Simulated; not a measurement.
# Ga3Pt, a composed functional: a self-consistent calculation at fixed positions

Program: an electronic-structure code (development build), plane waves with its own PAW datasets. The cell is a known structure type with other elements put in, at an estimated volume. It was generated, and needn't be a real material.

## Input

Lengths are in Å, energies in eV and positions fractional. Keys for the starting density, mixing and convergence are left out.

```yaml
crystal:
  lattice:
    - [3.96045, 0.0, 0.0]
    - [0.0, 3.96045, 0.0]
    - [0.0, 0.0, 3.96045]
  atoms:
    - { symbol: Ga, position: [0.0, 0.5, 0.5] }
    - { symbol: Ga, position: [0.5, 0.0, 0.5] }
    - { symbol: Ga, position: [0.5, 0.5, 0.0] }
    - { symbol: Pt, position: [0.0, 0.0, 0.0] }
kpoints:
  mp_grid: { grid: [3, 3, 3], shift: [0, 0, 0] }
magnetization:
  spin_polarized: false
scf:
  occupations: { method: cold, width: 0.1427 }
hamiltonian:
  pseudopotentials: { kind: paw }
  xc:
    exchange: pbe
    correlation: pbe
    exx: { coeff: 0.157, omega: 0.294 }
basis:
  ecutwfc: 420
```

## Result

The hybrid ran on the mesh above. Its free energy and density were then corrected to a 5×5×5 mesh, by adding the change that a PBE run showed between the two meshes.

- Free energy: -23874.7141 eV per cell, -5968.6785 eV per atom (its zero depends on the PAW datasets)
- Valence electrons: 57
- k-points at the start of the run: 4
- Spin: not polarised

Electrons near each atom are the smooth valence density's integral over a sphere (radii in Å: Ga 1.40, Pt 1.40). The spheres may overlap, only waves up to 11 Å⁻¹ are summed, and the values aren't ionic charges.

| Atom | Electrons |
|---|---|
| Ga 1 | 12.03 |
| Ga 2 | 12.03 |
| Ga 3 | 12.03 |
| Pt 4 | 17.08 |

Long-wave Fourier components of the smooth valence density, as its integral over the cell times exp(-iG·r), in electrons:

| h k l | d, Å | Re | Im |
|---|---|---|---|
| 0 0 1 | 3.960 | 3.06 | 0.00 |
| 0 1 0 | 3.960 | 3.06 | 0.00 |
| 1 0 0 | 3.960 | 3.06 | 0.00 |
| 0 1 1 | 2.800 | 1.48 | 0.00 |
| 0 1 -1 | 2.800 | 1.48 | 0.00 |
| 1 0 1 | 2.800 | 1.48 | 0.00 |
| 1 0 -1 | 2.800 | 1.48 | 0.00 |
| 1 1 0 | 2.800 | 1.48 | 0.00 |
| 1 -1 0 | 2.800 | 1.48 | 0.00 |
| 1 1 1 | 2.287 | 30.8 | 0.00 |
| 1 1 -1 | 2.287 | 30.8 | 0.00 |
| 1 -1 1 | 2.287 | 30.8 | 0.00 |
| 1 -1 -1 | 2.287 | 30.8 | 0.00 |
| 0 0 2 | 1.980 | 26.8 | 0.00 |

This state isn't known to be the ground state.
